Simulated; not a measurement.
# Ga4Cu2, r2SCAN +U: a self-consistent calculation at fixed positions

Program: an electronic-structure code (development build), plane waves with its own PAW datasets. The cell is a slab in vacuum. It was generated, and needn't be a real material.

## Input

Lengths are in Å, energies in eV and positions fractional. Keys for the starting density, mixing and convergence are left out.

```yaml
crystal:
  lattice:
    - [2.801429, 0.0, 0.0]
    - [-0.273877, -2.896802, 0.0]
    - [0.0, 0.0, 27.11584964]
  atoms:
    - { symbol: Ga, position: [0.440147, 0.541691, 0.3134698] }
    - { symbol: Ga, position: [0.318308, 0.456172, 0.53225031] }
    - { symbol: Ga, position: [0.450013, 0.479239, 0.40295227] }
    - { symbol: Ga, position: [0.314127, 0.451615, 0.62492512] }
    - { symbol: Cu, position: [0.949303, 0.908215, 0.46642143], spin: 1.0 }
    - { symbol: Cu, position: [0.812241, 0.884321, 0.6865302], spin: 1.0 }
kpoints:
  mp_grid: { grid: [6, 6, 1], shift: [0.5, 0.5, 0.0] }
magnetization:
  spin_polarized: true
scf:
  occupations: { method: fermi_dirac }
hamiltonian:
  pseudopotentials: { kind: paw }
  xc: r2scan
  hubbard: { projectors: atomic, sites: [{ species: Cu, l: d, u_eff: 3.15 }] }
efield:
  axis: 3
  dipole_correction: true
basis:
  ecutwfc: 500
```

## Result

- Free energy: -28421.6886 eV per cell, -4736.9481 eV per atom (its zero depends on the PAW datasets)
- Energy extrapolated to zero smearing: -28421.6491 eV per cell
- Valence electrons: 90
- k-points at the start of the run: 18
- Spin: collinear, with every site's spin moment under 0.01 μB

Electrons near each atom are the smooth valence density's integral over a sphere (radii in Å: Ga 1.40, Cu 1.40). The spheres may overlap, only waves up to 11 Å⁻¹ are summed, and the values aren't ionic charges.

| Atom | Electrons |
|---|---|
| Ga 1 | 11.84 |
| Ga 2 | 12.05 |
| Ga 3 | 12.08 |
| Ga 4 | 12.06 |
| Cu 5 | 18.66 |
| Cu 6 | 18.34 |

Long-wave Fourier components of the smooth valence density, as its integral over the cell times exp(-iG·r), in electrons:

| h k l | d, Å | Re | Im |
|---|---|---|---|
| 0 0 1 | 27.116 | -63.3 | 5.90 |
| 0 0 2 | 13.558 | 11.2 | -2.42 |
| 0 0 3 | 9.039 | 15.5 | -9.19 |
| 0 0 4 | 6.779 | -1.63 | 18.4 |
| 0 0 5 | 5.423 | -21.4 | -17.0 |
| 0 0 6 | 4.519 | 19.6 | 7.27 |
| 0 0 7 | 3.874 | 3.06 | 1.63 |
| 0 0 8 | 3.389 | -16.0 | -4.19 |
| 0 0 9 | 3.013 | 4.56 | 2.74 |
| 0 1 0 | 2.897 | -11.8 | 13.4 |
| 0 1 1 | 2.880 | 5.72 | 5.44 |
| 0 1 -1 | 2.880 | 12.3 | -19.6 |
| 0 1 2 | 2.833 | -1.94 | -8.91 |
| 0 1 -2 | 2.833 | -0.85 | 1.58 |

This state isn't known to be the ground state.
